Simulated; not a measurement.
# Cl4Cd2F4, PBEsol: a self-consistent calculation at fixed positions

Program: an electronic-structure code (development build), plane waves with its own PAW datasets. The cell is a known structure type with other elements put in, then strained and with its atoms displaced. It was generated, and needn't be a real material.

## Input

Lengths are in Å, energies in eV and positions fractional. Keys for the starting density, mixing and convergence are left out.

```yaml
crystal:
  lattice:
    - [4.161608, 0.03067, -0.001246]
    - [2.022969, -7.841557, -0.009026]
    - [0.001936, -0.006926, -6.506992]
  atoms:
    - { symbol: Cl, position: [0.321335, 0.41241, 0.484091] }
    - { symbol: Cl, position: [0.690317, 0.60136, 0.997546] }
    - { symbol: Cl, position: [0.469618, 0.058755, 0.806279] }
    - { symbol: Cl, position: [0.430509, 0.942198, 0.274204] }
    - { symbol: Cd, position: [0.012415, 0.803197, 0.592129] }
    - { symbol: Cd, position: [0.904714, 0.181152, 0.0666] }
    - { symbol: F, position: [0.086739, 0.882714, 0.935785] }
    - { symbol: F, position: [0.962187, 0.150399, 0.490795] }
    - { symbol: F, position: [0.341722, 0.340971, 0.956196] }
    - { symbol: F, position: [0.713879, 0.599721, 0.474571] }
kpoints:
  mp_grid: { grid: [5, 3, 3], shift: [0.5, 0.5, 0.5] }
magnetization:
  spin_polarized: false
scf:
  occupations: { method: fermi_dirac }
  lower_state_search: "off"
hamiltonian:
  pseudopotentials: { kind: paw }
  xc: pbesol
basis:
  ecutwfc: 420
```

## Result

- Free energy: -23805.6341 eV per cell, -2380.5634 eV per atom (its zero depends on the PAW datasets)
- Energy extrapolated to zero smearing: -23805.3821 eV per cell
- Valence electrons: 96
- k-points at the start of the run: 23
- Spin: not polarised

Electrons near each atom are the smooth valence density's integral over a sphere (radii in Å: Cl 1.28, Cd 1.40, F 0.96). The spheres may overlap, only waves up to 11 Å⁻¹ are summed, and the values aren't ionic charges.

| Atom | Electrons |
|---|---|
| Cl 1 | 5.80 |
| Cl 2 | 5.85 |
| Cl 3 | 5.97 |
| Cl 4 | 5.97 |
| Cd 5 | 18.25 |
| Cd 6 | 18.27 |
| F 7 | 6.55 |
| F 8 | 6.48 |
| F 9 | 6.51 |
| F 10 | 6.49 |

Long-wave Fourier components of the smooth valence density, as its integral over the cell times exp(-iG·r), in electrons:

| h k l | d, Å | Re | Im |
|---|---|---|---|
| 0 1 0 | 7.856 | 14.9 | -1.57 |
| 0 0 1 | 6.507 | 1.94 | 4.69 |
| 0 1 1 | 5.017 | -5.94 | -20.0 |
| 0 1 -1 | 5.006 | 16.7 | -23.6 |
| 1 0 0 | 4.037 | 22.2 | 3.92 |
| 1 1 0 | 4.008 | 15.7 | 1.02 |
| 0 2 0 | 3.928 | -13.6 | -2.56 |
| 1 0 1 | 3.431 | 1.42 | 5.39 |
| 1 0 -1 | 3.431 | -10.4 | -2.81 |
| 1 1 1 | 3.414 | -10.5 | -10.9 |
| 1 1 -1 | 3.411 | 21.9 | -8.73 |
| 0 2 1 | 3.366 | -9.49 | -8.13 |
| 0 2 -1 | 3.360 | 7.79 | -1.48 |
| 1 -1 0 | 3.282 | 14.4 | -5.95 |

This state isn't known to be the ground state.
